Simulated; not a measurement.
# Sr2Cd3S2Br2, r2SCAN: a self-consistent calculation at fixed positions

Program: an electronic-structure code (development build), plane waves with its own PAW datasets. The cell is a known structure type with other elements put in, then strained and with its atoms displaced. It was generated, and needn't be a real material.

## Input

Lengths are in Å, energies in eV and positions fractional. Keys for the starting density, mixing and convergence are left out.

```yaml
crystal:
  lattice:
    - [0.020586, 4.361659, -0.009478]
    - [4.332432, 0.020586, -0.006849]
    - [2.192425, 2.213146, -10.108236]
  atoms:
    - { symbol: Sr, position: [0.616302, 0.632764, 0.795567] }
    - { symbol: Sr, position: [0.408012, 0.404064, 0.204096] }
    - { symbol: Cd, position: [0.971368, 0.99846, 0.008129] }
    - { symbol: S, position: [0.168924, 0.182606, 0.669174] }
    - { symbol: S, position: [0.820551, 0.824475, 0.352119] }
    - { symbol: Cd, position: [0.253195, 0.76272, 0.499352] }
    - { symbol: Cd, position: [0.734728, 0.227751, 0.505296] }
    - { symbol: Br, position: [0.990472, 0.485594, 0.997077] }
    - { symbol: Br, position: [0.486079, 0.985641, 0.998746] }
kpoints:
  mp_grid: { grid: [4, 4, 2], shift: [0.0, 0.0, 0.5] }
magnetization:
  spin_polarized: false
scf:
  occupations: { method: fermi_dirac, width: 0.0597 }
  lower_state_search: "off"
hamiltonian:
  pseudopotentials: { kind: paw }
  xc: r2scan
basis:
  ecutwfc: 500
```

## Result

- Free energy: -39309.9247 eV per cell, -4367.7694 eV per atom (its zero depends on the PAW datasets)
- Energy extrapolated to zero smearing: -39309.9014 eV per cell
- Valence electrons: 106
- k-points at the start of the run: 16
- Spin: not polarised

Electrons near each atom are the smooth valence density's integral over a sphere (radii in Å: Sr 1.40, Cd 1.40, S 1.32, Br 1.40). The spheres may overlap, only waves up to 11 Å⁻¹ are summed, and the values aren't ionic charges.

| Atom | Electrons |
|---|---|
| Sr 1 | 8.10 |
| Sr 2 | 8.09 |
| Cd 3 | 20.09 |
| S 4 | 5.30 |
| S 5 | 5.32 |
| Cd 6 | 18.80 |
| Cd 7 | 18.81 |
| Br 8 | 7.04 |
| Br 9 | 6.98 |

Long-wave Fourier components of the smooth valence density, as its integral over the cell times exp(-iG·r), in electrons:

| h k l | d, Å | Re | Im |
|---|---|---|---|
| 0 0 1 | 10.100 | -7.31 | 0.18 |
| 0 0 2 | 5.050 | 45.5 | -2.01 |
| 1 0 1 | 4.267 | 10.9 | 2.70 |
| 1 0 0 | 4.259 | 7.58 | 3.60 |
| 0 1 1 | 4.239 | 6.64 | 0.14 |
| 0 1 0 | 4.233 | 13.6 | 1.31 |
| 1 0 2 | 3.668 | 11.2 | 1.55 |
| 1 0 -1 | 3.653 | 14.0 | 2.43 |
| 0 1 2 | 3.648 | 13.2 | -0.74 |
| 0 1 -1 | 3.638 | 8.75 | -0.05 |
| 0 0 3 | 3.367 | -9.48 | -1.95 |
| 1 1 1 | 3.088 | -4.54 | -2.77 |
| 1 -1 0 | 3.059 | -4.81 | 2.87 |
| 1 0 3 | 2.970 | 25.3 | -0.81 |

This state isn't known to be the ground state.
